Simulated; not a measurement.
# Cs2Lu2Cd2Se6, revPBE: a self-consistent calculation at fixed positions

Program: an electronic-structure code (development build), plane waves with its own PAW datasets. The cell is a known structure type with other elements put in, then strained and with its atoms displaced. It was generated, and needn't be a real material.

## Input

Lengths are in Å, energies in eV and positions fractional. Keys for the starting density, mixing and convergence are left out.

```yaml
crystal:
  lattice:
    - [4.334874, 0.083035, -0.044731]
    - [2.010102, -8.058899, 0.017724]
    - [0.117485, 0.05557, -10.898288]
  atoms:
    - { symbol: Cs, position: [0.752641, 0.514531, 0.254644] }
    - { symbol: Cs, position: [0.252177, 0.506787, 0.753016] }
    - { symbol: Lu, position: [0.958511, 0.016787, 0.503034] }
    - { symbol: Lu, position: [0.002014, 0.990101, 0.997174] }
    - { symbol: Cd, position: [0.449794, 0.079518, 0.245999] }
    - { symbol: Cd, position: [0.54268, 0.915095, 0.750233] }
    - { symbol: Se, position: [0.382164, 0.245178, 0.463528] }
    - { symbol: Se, position: [0.662335, 0.753008, 0.960409] }
    - { symbol: Se, position: [0.622579, 0.752048, 0.548559] }
    - { symbol: Se, position: [0.345773, 0.252825, 0.035359] }
    - { symbol: Se, position: [0.049219, 0.869575, 0.248381] }
    - { symbol: Se, position: [0.926241, 0.131578, 0.749494] }
kpoints:
  mp_grid: { grid: [4, 3, 2], shift: [0.5, 0.5, 0.0] }
magnetization:
  spin_polarized: false
scf:
  occupations: { method: fermi_dirac, width: 0.0348 }
  lower_state_search: "off"
hamiltonian:
  pseudopotentials: { kind: paw }
  xc: revpbe
basis:
  ecutwfc: 420
```

## Result

- Free energy: -90213.8529 eV per cell, -7517.8211 eV per atom (its zero depends on the PAW datasets)
- Energy extrapolated to zero smearing: -90213.8529 eV per cell
- Valence electrons: 204
- k-points at the start of the run: 12
- Spin: not polarised

Electrons near each atom are the smooth valence density's integral over a sphere (radii in Å: Cs 1.40, Lu 1.40, Cd 1.40, Se 1.40). The spheres may overlap, only waves up to 11 Å⁻¹ are summed, and the values aren't ionic charges.

| Atom | Electrons |
|---|---|
| Cs 1 | 6.70 |
| Cs 2 | 6.72 |
| Lu 3 | 22.68 |
| Lu 4 | 22.69 |
| Cd 5 | 18.70 |
| Cd 6 | 18.78 |
| Se 7 | 15.05 |
| Se 8 | 15.07 |
| Se 9 | 15.04 |
| Se 10 | 14.98 |
| Se 11 | 15.05 |
| Se 12 | 15.06 |

Long-wave Fourier components of the smooth valence density, as its integral over the cell times exp(-iG·r), in electrons:

| h k l | d, Å | Re | Im |
|---|---|---|---|
| 0 0 1 | 10.896 | 0.81 | 2.44 |
| 0 1 0 | 8.096 | 85.2 | 0.47 |
| 0 1 -1 | 6.528 | 10.7 | 3.32 |
| 0 1 1 | 6.469 | -10.6 | 4.33 |
| 0 0 2 | 5.448 | 17.6 | -1.90 |
| 0 1 -2 | 4.540 | 4.18 | -2.19 |
| 0 1 2 | 4.500 | 6.13 | -4.56 |
| 1 0 0 | 4.225 | -0.55 | 6.72 |
| 1 1 0 | 4.145 | -8.34 | 5.64 |
| 0 2 0 | 4.048 | 11.0 | -1.90 |
| 1 0 1 | 3.970 | -14.3 | -6.54 |
| 1 0 -1 | 3.910 | 23.7 | -4.43 |
| 1 1 1 | 3.897 | 12.8 | 0.38 |
| 1 1 -1 | 3.852 | -20.0 | -2.44 |

This state isn't known to be the ground state.
